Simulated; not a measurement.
# Lu2O6B2, PBE: a self-consistent calculation at fixed positions

Program: an electronic-structure code (development build), plane waves with its own PAW datasets. The cell is disordered. It was generated, and needn't be a real material.

## Input

Lengths are in Å, energies in eV and positions fractional. Keys for the starting density, mixing and convergence are left out.

```yaml
crystal:
  lattice:
    - [5.623667, -0.154357, -0.077219]
    - [-0.686765, 4.418577, 0.19866]
    - [-0.562002, 0.143303, 5.199477]
  atoms:
    - { symbol: Lu, position: [0.017769, 0.317262, 0.223746] }
    - { symbol: Lu, position: [0.662614, 0.700061, 0.521751] }
    - { symbol: O, position: [0.615288, 0.165667, 0.774495] }
    - { symbol: O, position: [0.202995, 0.809782, 0.497058] }
    - { symbol: O, position: [0.360953, 0.863156, 0.815626] }
    - { symbol: O, position: [0.3319, 0.438474, 0.821534] }
    - { symbol: O, position: [0.44531, 0.167018, 0.370107] }
    - { symbol: O, position: [0.556016, 0.315162, 0.065953] }
    - { symbol: B, position: [0.035974, 0.840819, 0.904723] }
    - { symbol: B, position: [0.661382, 0.803064, 0.014069] }
kpoints:
  mp_grid: { grid: [3, 4, 4], shift: [0.0, 0.0, 0.5] }
magnetization:
  spin_polarized: false
scf:
  occupations: { method: cold, width: 0.0151 }
  lower_state_search: "off"
hamiltonian:
  pseudopotentials: { kind: paw }
  xc: pbe
basis:
  ecutwfc: 420
```

## Result

- Free energy: -33160.8563 eV per cell, -3316.0856 eV per atom (its zero depends on the PAW datasets)
- Energy extrapolated to zero smearing: -33160.8563 eV per cell
- Valence electrons: 92
- k-points at the start of the run: 24
- Spin: not polarised

Electrons near each atom are the smooth valence density's integral over a sphere (radii in Å: Lu 1.40, O 0.95, B 1.15). The spheres may overlap, only waves up to 11 Å⁻¹ are summed, and the values aren't ionic charges.

| Atom | Electrons |
|---|---|
| Lu 1 | 22.58 |
| Lu 2 | 22.70 |
| O 3 | 5.45 |
| O 4 | 5.39 |
| O 5 | 5.42 |
| O 6 | 5.36 |
| O 7 | 5.41 |
| O 8 | 5.38 |
| B 9 | 2.25 |
| B 10 | 2.35 |

Long-wave Fourier components of the smooth valence density, as the integral over the cell of the density times exp(-iG·r), in electrons:

| h k l | d, Å | Re | Im |
|---|---|---|---|
| 1 0 0 | 5.501 | -7.64 | 7.02 |
| 0 0 1 | 5.181 | -12.5 | -8.23 |
| 0 1 0 | 4.392 | -9.17 | -2.48 |
| 1 0 -1 | 3.993 | 9.21 | 12.0 |
| 1 -1 0 | 3.763 | 4.49 | 11.0 |
| 1 0 1 | 3.583 | 7.63 | -32.6 |
| 0 1 1 | 3.467 | -21.4 | -16.0 |
| 1 -1 -1 | 3.255 | -24.1 | -1.83 |
| 0 1 -1 | 3.244 | 21.0 | -29.3 |
| 1 1 0 | 3.176 | -14.7 | -17.5 |
| 1 -1 1 | 2.870 | -2.69 | 4.58 |
| 2 0 0 | 2.751 | 9.31 | -18.4 |
| 1 1 -1 | 2.724 | 23.1 | 1.96 |
| 1 1 1 | 2.691 | -3.44 | 21.9 |

This state isn't known to be the ground state.
